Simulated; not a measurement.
# O6B2Tl6, PBE: a self-consistent calculation at fixed positions

Program: an electronic-structure code (development build), plane waves with its own PAW datasets. The cell is strained, with displaced atoms. It was generated, and needn't be a real material.

## Input

Lengths are in Å, energies in eV and positions fractional. Keys for the starting density, mixing and convergence are left out.

```yaml
crystal:
  lattice:
    - [9.372623, 0.019775, 0.009946]
    - [-4.669186, 8.102409, -0.110272]
    - [0.004048, -0.049488, 3.789797]
  atoms:
    - { symbol: O, position: [0.566272, 0.159768, 0.258415] }
    - { symbol: O, position: [0.407386, 0.569845, 0.755306] }
    - { symbol: O, position: [0.833318, 0.406092, 0.25885] }
    - { symbol: O, position: [0.427439, 0.847889, 0.754649] }
    - { symbol: O, position: [0.598104, 0.43155, 0.245351] }
    - { symbol: O, position: [0.160493, 0.589363, 0.754363] }
    - { symbol: B, position: [0.662557, 0.342207, 0.235106] }
    - { symbol: B, position: [0.338918, 0.671919, 0.73553] }
    - { symbol: Tl, position: [0.308274, 0.366148, 0.272118] }
    - { symbol: Tl, position: [0.942287, 0.292958, 0.758549] }
    - { symbol: Tl, position: [0.652681, 0.941821, 0.253956] }
    - { symbol: Tl, position: [0.701469, 0.647596, 0.747295] }
    - { symbol: Tl, position: [0.060768, 0.706167, 0.221618] }
    - { symbol: Tl, position: [0.355322, 0.056531, 0.735135] }
kpoints:
  mp_grid: { grid: [3, 3, 5], shift: [0.0, 0.0, 0.0] }
magnetization:
  spin_polarized: false
scf:
  occupations: { method: fermi_dirac }
  lower_state_search: "off"
hamiltonian:
  pseudopotentials: { kind: paw }
  xc: pbe
basis:
  ecutwfc: 420
```

## Result

- Free energy: -72384.3701 eV per cell, -5170.3121 eV per atom (its zero depends on the PAW datasets)
- Energy extrapolated to zero smearing: -72384.3699 eV per cell
- Valence electrons: 120
- k-points at the start of the run: 23
- Spin: not polarised

Electrons near each atom are the smooth valence density's integral over a sphere (radii in Å: O 0.95, B 1.15, Tl 1.40). The spheres may overlap, only waves up to 11 Å⁻¹ are summed, and the values aren't ionic charges.

| Atom | Electrons |
|---|---|
| O 1 | 5.70 |
| O 2 | 5.79 |
| O 3 | 5.76 |
| O 4 | 5.75 |
| O 5 | 5.94 |
| O 6 | 5.73 |
| B 7 | 5.44 |
| B 8 | 4.76 |
| Tl 9 | 11.20 |
| Tl 10 | 11.16 |
| Tl 11 | 11.16 |
| Tl 12 | 11.18 |
| Tl 13 | 11.17 |
| Tl 14 | 11.20 |

Long-wave Fourier components of the smooth valence density, as the integral over the cell of the density times exp(-iG·r), in electrons:

| h k l | d, Å | Re | Im |
|---|---|---|---|
| 1 0 0 | 8.130 | -16.6 | 0.43 |
| 0 1 0 | 8.110 | -15.7 | 0.55 |
| 1 -1 0 | 8.100 | -15.4 | -0.08 |
| 1 1 0 | 4.692 | -11.3 | 0.65 |
| 2 -1 0 | 4.686 | -13.8 | 1.74 |
| 1 -2 0 | 4.675 | -13.8 | -0.66 |
| 2 0 0 | 4.065 | -2.21 | 0.81 |
| 0 2 0 | 4.055 | -0.17 | 0.74 |
| 2 -2 0 | 4.050 | -2.34 | 1.90 |
| 0 0 1 | 3.789 | -0.30 | 0.13 |
| 0 1 -1 | 3.467 | 10.8 | 1.39 |
| 1 -1 1 | 3.452 | -13.9 | -0.86 |
| 1 0 -1 | 3.449 | -10.2 | 0.17 |
| 1 0 1 | 3.420 | 15.1 | 1.05 |

This state isn't known to be the ground state.
